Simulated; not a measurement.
# Sn4Sr2Ag2, r2SCAN with spin-orbit coupling: a self-consistent calculation at fixed positions

Program: an electronic-structure code (development build), plane waves with its own PAW datasets. The cell is a known structure type with other elements put in, then strained and with its atoms displaced. It was generated, and needn't be a real material.

## Input

Lengths are in Å, energies in eV and positions fractional. Keys for the starting density, mixing and convergence are left out.

```yaml
crystal:
  lattice:
    - [4.832612, -0.124751, -0.133869]
    - [2.683142, -10.263535, -0.14776]
    - [0.132404, -0.037374, -4.652596]
  atoms:
    - { symbol: Sn, position: [0.054889, 0.9329, 0.718056] }
    - { symbol: Sn, position: [0.975944, 0.062622, 0.222096] }
    - { symbol: Sr, position: [0.367702, 0.227606, 0.791961] }
    - { symbol: Sr, position: [0.570956, 0.792765, 0.260423] }
    - { symbol: Sn, position: [0.756804, 0.477162, 0.723721] }
    - { symbol: Sn, position: [0.250006, 0.494002, 0.245531] }
    - { symbol: Ag, position: [0.158344, 0.660598, 0.757632] }
    - { symbol: Ag, position: [0.820233, 0.348477, 0.220522] }
kpoints:
  mp_grid: { grid: [4, 2, 4], shift: [0.5, 0.5, 0.5] }
magnetization:
  noncollinear: true
  spin_orbit: true
scf:
  occupations: { method: fermi_dirac }
hamiltonian:
  pseudopotentials: { kind: paw_fr }
  xc: r2scan
basis:
  ecutwfc: 500
```

## Result

- Free energy: -46410.6264 eV per cell, -5801.3283 eV per atom (its zero depends on the PAW datasets)
- Energy extrapolated to zero smearing: -46410.5831 eV per cell
- Valence electrons: 114
- k-points at the start of the run: 16
- Spin: spinor wavefunctions, with every site's spin moment under 0.01 μB

Electrons near each atom are the smooth valence density's integral over a sphere (radii in Å: Sn 1.40, Sr 1.40, Ag 1.40). The spheres may overlap, only waves up to 11 Å⁻¹ are summed, and the values aren't ionic charges.

| Atom | Electrons |
|---|---|
| Sn 1 | 12.39 |
| Sn 2 | 12.38 |
| Sr 3 | 7.99 |
| Sr 4 | 7.97 |
| Sn 5 | 12.29 |
| Sn 6 | 12.26 |
| Ag 7 | 18.08 |
| Ag 8 | 18.23 |

Long-wave Fourier components of the smooth valence density, as its integral over the cell times exp(-iG·r), in electrons:

| h k l | d, Å | Re | Im |
|---|---|---|---|
| 0 1 0 | 10.190 | -18.7 | -1.71 |
| 0 2 0 | 5.095 | 12.1 | 6.87 |
| 1 1 0 | 4.747 | 26.6 | -2.50 |
| 0 0 1 | 4.647 | 3.27 | -0.13 |
| 1 0 0 | 4.639 | 26.2 | -3.13 |
| 0 1 1 | 4.250 | -21.0 | -5.28 |
| 0 1 -1 | 4.206 | 19.4 | -4.87 |
| 1 2 0 | 4.031 | -8.43 | -1.35 |
| 1 -1 0 | 3.840 | -10.4 | -3.10 |
| 0 2 1 | 3.457 | 11.0 | -4.47 |
| 1 1 1 | 3.421 | -15.8 | 0.48 |
| 0 2 -1 | 3.410 | -17.8 | 1.11 |
| 0 3 0 | 3.397 | 10.0 | -5.64 |
| 1 0 1 | 3.369 | 16.6 | 2.59 |

This state isn't known to be the ground state.
